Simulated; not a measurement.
# SnI4, HSE06: a self-consistent calculation at fixed positions

Program: an electronic-structure code (development build), plane waves with its own PAW datasets. The cell is strained, with displaced atoms. It was generated, and needn't be a real material.

## Input

Lengths are in Å, energies in eV and positions fractional. Keys for the starting density, mixing and convergence are left out.

```yaml
crystal:
  lattice:
    - [5.87213, 0.017796, 0.012729]
    - [0.017796, 5.895957, 0.014381]
    - [0.012729, 0.014381, 5.853793]
  atoms:
    - { symbol: Sn, position: [0.966223, 0.977917, 0.995167] }
    - { symbol: I, position: [0.256834, 0.245174, 0.226399] }
    - { symbol: I, position: [0.756633, 0.772263, 0.258347] }
    - { symbol: I, position: [0.266054, 0.757718, 0.742614] }
    - { symbol: I, position: [0.770576, 0.255949, 0.735204] }
kpoints:
  mp_grid: { grid: [2, 2, 2], shift: [0, 0, 0] }
magnetization:
  spin_polarized: false
scf:
  occupations: { method: cold, width: 0.0415 }
hamiltonian:
  pseudopotentials: { kind: paw }
  xc: hse06
basis:
  ecutwfc: 420
```

## Result

The hybrid ran on the mesh above. Its free energy and density were then corrected to a 3×3×3 mesh, by adding the change that a PBE run showed between the two meshes.

- Free energy: -36098.9807 eV per cell, -7219.7961 eV per atom (its zero depends on the PAW datasets)
- Valence electrons: 82
- k-points at the start of the run: 8
- Spin: not polarised

Electrons near each atom are the smooth valence density's integral over a sphere (radii in Å: Sn 1.40, I 1.40). The spheres may overlap, only waves up to 11 Å⁻¹ are summed, and the values aren't ionic charges.

| Atom | Electrons |
|---|---|
| Sn 1 | 12.60 |
| I 2 | 15.13 |
| I 3 | 15.30 |
| I 4 | 15.13 |
| I 5 | 15.18 |

Long-wave Fourier components of the smooth valence density, as its integral over the cell times exp(-iG·r), in electrons:

| h k l | d, Å | Re | Im |
|---|---|---|---|
| 0 1 0 | 5.896 | 14.3 | 1.33 |
| 1 0 0 | 5.872 | 11.9 | 2.19 |
| 0 0 1 | 5.854 | 11.1 | 0.47 |
| 1 1 0 | 4.173 | 9.19 | 1.97 |
| 0 1 1 | 4.164 | 9.69 | -2.24 |
| 1 0 1 | 4.155 | 9.57 | -0.32 |
| 1 -1 0 | 4.148 | 9.80 | 2.88 |
| 0 1 -1 | 4.144 | 9.79 | 1.18 |
| 1 0 -1 | 4.137 | 9.25 | -1.58 |
| 1 1 1 | 3.409 | 11.3 | 47.6 |
| 1 1 -1 | 3.388 | 0.23 | -41.0 |
| 1 -1 -1 | 3.385 | 12.8 | 44.3 |
| 1 -1 1 | 3.384 | 10.2 | -43.6 |
| 0 2 0 | 2.948 | -31.6 | 6.03 |

This state isn't known to be the ground state.
